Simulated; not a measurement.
# H8K4N4, a composed functional: a self-consistent calculation at fixed positions

Program: an electronic-structure code (development build), plane waves with its own PAW datasets. The cell is a slab in vacuum. It was generated, and needn't be a real material.

## Input

Lengths are in Å, energies in eV and positions fractional. Keys for the starting density, mixing and convergence are left out.

```yaml
crystal:
  lattice:
    - [4.614128, 0.0, 0.0]
    - [-0.021109, 3.958078, 0.0]
    - [0.0, 0.0, 27.99170058]
  atoms:
    - { symbol: H, position: [0.16238, 0.042572, 0.4739083] }
    - { symbol: H, position: [0.010197, 0.058841, 0.69633856] }
    - { symbol: H, position: [0.696482, 0.55122, 0.30366144] }
    - { symbol: H, position: [0.541561, 0.55259, 0.52639518] }
    - { symbol: H, position: [0.692429, 0.968674, 0.30377871] }
    - { symbol: H, position: [0.551689, 0.970328, 0.52760997] }
    - { symbol: H, position: [0.162456, 0.478146, 0.47411599] }
    - { symbol: H, position: [0.009567, 0.479357, 0.69584889] }
    - { symbol: K, position: [0.185179, 0.256434, 0.34242748] }
    - { symbol: K, position: [0.037914, 0.266578, 0.56545395] }
    - { symbol: K, position: [0.672279, 0.757546, 0.43309492] }
    - { symbol: K, position: [0.51755, 0.771664, 0.65829854] }
    - { symbol: "N", position: [0.179231, 0.257973, 0.44942171] }
    - { symbol: "N", position: [0.022943, 0.275719, 0.67518035] }
    - { symbol: "N", position: [0.680515, 0.748734, 0.32568711] }
    - { symbol: "N", position: [0.530541, 0.768795, 0.55096502] }
kpoints:
  mp_grid: { grid: [4, 5, 1], shift: [0.5, 0.0, 0.0] }
magnetization:
  spin_polarized: false
scf:
  occupations: { method: fermi_dirac, width: 0.0509 }
  lower_state_search: "off"
hamiltonian:
  pseudopotentials: { kind: paw }
  xc: { exchange: { pbe: 0.13, rpw86: 0.87 }, correlation: pbesol }
efield:
  axis: 3
  dipole_correction: true
basis:
  ecutwfc: 420
```

## Result

- Free energy: -7917.2695 eV per cell, -494.8293 eV per atom (its zero depends on the PAW datasets)
- Energy extrapolated to zero smearing: -7917.2695 eV per cell
- Valence electrons: 64
- k-points at the start of the run: 10
- Spin: not polarised

Electrons near each atom are the smooth valence density's integral over a sphere (radii in Å: H 0.66, K 1.40, N 1.02). The spheres may overlap, only waves up to 11 Å⁻¹ are summed, and the values aren't ionic charges.

| Atom | Electrons |
|---|---|
| H 1 | 0.85 |
| H 2 | 0.93 |
| H 3 | 1.01 |
| H 4 | 0.85 |
| H 5 | 0.90 |
| H 6 | 0.95 |
| H 7 | 0.83 |
| H 8 | 1.02 |
| K 9 | 7.82 |
| K 10 | 7.83 |
| K 11 | 7.83 |
| K 12 | 7.82 |
| N 13 | 4.99 |
| N 14 | 5.17 |
| N 15 | 5.14 |
| N 16 | 5.07 |

Long-wave Fourier components of the smooth valence density, as its integral over the cell times exp(-iG·r), in electrons:

| h k l | d, Å | Re | Im |
|---|---|---|---|
| 0 0 1 | 27.992 | -45.3 | -0.01 |
| 0 0 2 | 13.996 | 7.53 | 0.12 |
| 0 0 3 | 9.331 | 15.1 | -0.20 |
| 0 0 4 | 6.998 | -8.85 | 0.05 |
| 0 0 5 | 5.598 | -8.30 | 0.32 |
| 0 0 6 | 4.665 | 10.6 | -0.61 |
| 1 0 0 | 4.614 | -0.24 | -0.37 |
| 1 0 1 | 4.553 | 1.66 | 2.13 |
| 1 0 -1 | 4.553 | -0.50 | -0.41 |
| 1 0 2 | 4.382 | -1.42 | -1.80 |
| 1 0 -2 | 4.382 | -0.31 | -0.83 |
| 1 0 3 | 4.136 | -0.16 | -0.15 |
| 1 0 -3 | 4.136 | 0.54 | 1.18 |
| 0 0 7 | 3.999 | 6.94 | 0.56 |

This state isn't known to be the ground state.
